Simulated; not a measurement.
# NiAlF5, PBE: a self-consistent calculation at fixed positions

Program: an electronic-structure code (development build), plane waves with its own PAW datasets. The cell is a known structure type with other elements put in, then strained and with its atoms displaced. It was generated, and needn't be a real material.

## Input

Lengths are in Å, energies in eV and positions fractional. Keys for the starting density, mixing and convergence are left out.

```yaml
crystal:
  lattice:
    - [-0.020356, -0.014251, 3.667071]
    - [3.779353, -3.143496, 1.824705]
    - [3.808012, 3.153439, -1.867215]
  atoms:
    - { symbol: Ni, position: [0.052121, 0.003057, 0.026038] }
    - { symbol: Al, position: [0.007697, 0.505811, 0.500499] }
    - { symbol: F, position: [0.027613, 0.723492, 0.768973] }
    - { symbol: F, position: [0.023404, 0.223199, 0.283664] }
    - { symbol: F, position: [0.457061, 0.493237, 0.467035] }
    - { symbol: F, position: [0.644109, 0.804827, 0.181408] }
    - { symbol: F, position: [0.281841, 0.209773, 0.784411] }
kpoints:
  mp_grid: { grid: [6, 4, 4], shift: [0.5, 0.0, 0.5] }
magnetization:
  spin_polarized: false
scf:
  occupations: { method: gaussian, width: 0.0116 }
  lower_state_search: "off"
hamiltonian:
  pseudopotentials: { kind: paw }
  xc: pbe
basis:
  ecutwfc: 420
```

## Result

- Free energy: -10422.2303 eV per cell, -1488.8900 eV per atom (its zero depends on the PAW datasets)
- Energy extrapolated to zero smearing: -10422.2300 eV per cell
- Valence electrons: 56
- k-points at the start of the run: 48
- Spin: not polarised

Electrons near each atom are the smooth valence density's integral over a sphere (radii in Å: Ni 1.38, Al 1.40, F 0.96). The spheres may overlap, only waves up to 11 Å⁻¹ are summed, and the values aren't ionic charges.

| Atom | Electrons |
|---|---|
| Ni 1 | 17.53 |
| Al 2 | 3.96 |
| F 3 | 6.73 |
| F 4 | 6.76 |
| F 5 | 6.81 |
| F 6 | 6.72 |
| F 7 | 6.72 |

Long-wave Fourier components of the smooth valence density, as its integral over the cell times exp(-iG·r), in electrons:

| h k l | d, Å | Re | Im |
|---|---|---|---|
| 0 0 1 | 4.845 | 11.4 | -3.27 |
| 0 1 0 | 4.833 | 11.7 | -0.73 |
| 0 1 1 | 3.793 | 20.9 | -0.50 |
| 1 0 -1 | 3.316 | 7.00 | -3.31 |
| 1 1 0 | 3.287 | 7.05 | -4.99 |
| 1 1 -1 | 3.178 | 17.3 | -1.35 |
| 1 0 0 | 3.156 | 14.5 | -8.92 |
| 0 1 -1 | 3.141 | 21.1 | 6.11 |
| 1 0 -2 | 2.449 | -4.05 | -0.97 |
| 1 -1 -1 | 2.436 | -5.91 | -1.01 |
| 1 2 0 | 2.423 | -4.12 | -7.89 |
| 0 0 2 | 2.422 | -0.60 | -0.53 |
| 0 2 0 | 2.416 | 0.00 | -2.46 |
| 1 1 1 | 2.416 | -6.99 | -8.09 |

This state isn't known to be the ground state.
